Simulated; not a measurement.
# Si2Fe4V2, PBE: a self-consistent calculation at fixed positions

Program: an electronic-structure code (development build), plane waves with its own PAW datasets. The cell is strained, with displaced atoms. It was generated, and needn't be a real material.

## Input

Lengths are in Å, energies in eV and positions fractional. Keys for the starting density, mixing and convergence are left out.

```yaml
crystal:
  lattice:
    - [-2.765248, 5.544146, 2.770872]
    - [2.773159, -2.2e-05, 2.778827]
    - [2.780742, 2.783623, -0.007605]
  atoms:
    - { symbol: Si, position: [0.255175, 0.7346, 0.513626] }
    - { symbol: Si, position: [0.746164, 0.237131, 0.515381] }
    - { symbol: Fe, position: [0.133551, 0.382616, 0.229489] }
    - { symbol: Fe, position: [0.622071, 0.901593, 0.225303] }
    - { symbol: Fe, position: [0.36601, 0.10134, 0.761571] }
    - { symbol: Fe, position: [0.864504, 0.619222, 0.774596] }
    - { symbol: V, position: [0.004334, 0.002539, 0.998263] }
    - { symbol: V, position: [0.498015, 0.484124, 0.027397] }
kpoints:
  mp_grid: { grid: [3, 5, 6], shift: [0.0, 0.0, 0.5] }
magnetization:
  spin_polarized: false
scf:
  occupations: { method: fermi_dirac }
  lower_state_search: "off"
hamiltonian:
  pseudopotentials: { kind: paw }
  xc: pbe
basis:
  ecutwfc: 420
```

## Result

- Free energy: -25021.8999 eV per cell, -3127.7375 eV per atom (its zero depends on the PAW datasets)
- Energy extrapolated to zero smearing: -25021.7525 eV per cell
- Valence electrons: 98
- k-points at the start of the run: 45
- Spin: not polarised

Electrons near each atom are the smooth valence density's integral over a sphere (radii in Å: Si 1.40, Fe 1.40, V 1.40). The spheres may overlap, only waves up to 11 Å⁻¹ are summed, and the values aren't ionic charges.

| Atom | Electrons |
|---|---|
| Si 1 | 4.18 |
| Si 2 | 4.10 |
| Fe 3 | 16.53 |
| Fe 4 | 16.58 |
| Fe 5 | 16.60 |
| Fe 6 | 16.48 |
| V 7 | 12.87 |
| V 8 | 13.00 |

Long-wave Fourier components of the smooth valence density, as the integral over the cell of the density times exp(-iG·r), in electrons:

| h k l | d, Å | Re | Im |
|---|---|---|---|
| 1 0 0 | 6.400 | -1.05 | -1.11 |
| 1 0 1 | 3.358 | -0.11 | 2.64 |
| 0 1 0 | 3.354 | 1.82 | -1.13 |
| 0 1 1 | 3.349 | -2.37 | 1.50 |
| 0 0 1 | 3.218 | 21.0 | -1.10 |
| 1 -1 0 | 3.206 | 12.0 | -0.76 |
| 1 1 1 | 3.206 | 15.4 | -0.68 |
| 2 0 0 | 3.200 | 11.1 | -0.34 |
| 1 1 0 | 2.781 | -26.0 | 0.10 |
| 2 0 1 | 2.778 | -26.3 | -4.27 |
| 1 -1 -1 | 2.775 | -26.2 | -0.16 |
| 1 0 -1 | 2.554 | 0.99 | -1.24 |
| 2 1 1 | 2.546 | -0.72 | -1.88 |
| 2 -1 0 | 2.544 | 3.10 | -0.54 |

This state isn't known to be the ground state. Spin polarisation was switched off, and a magnetic state may lie much lower.
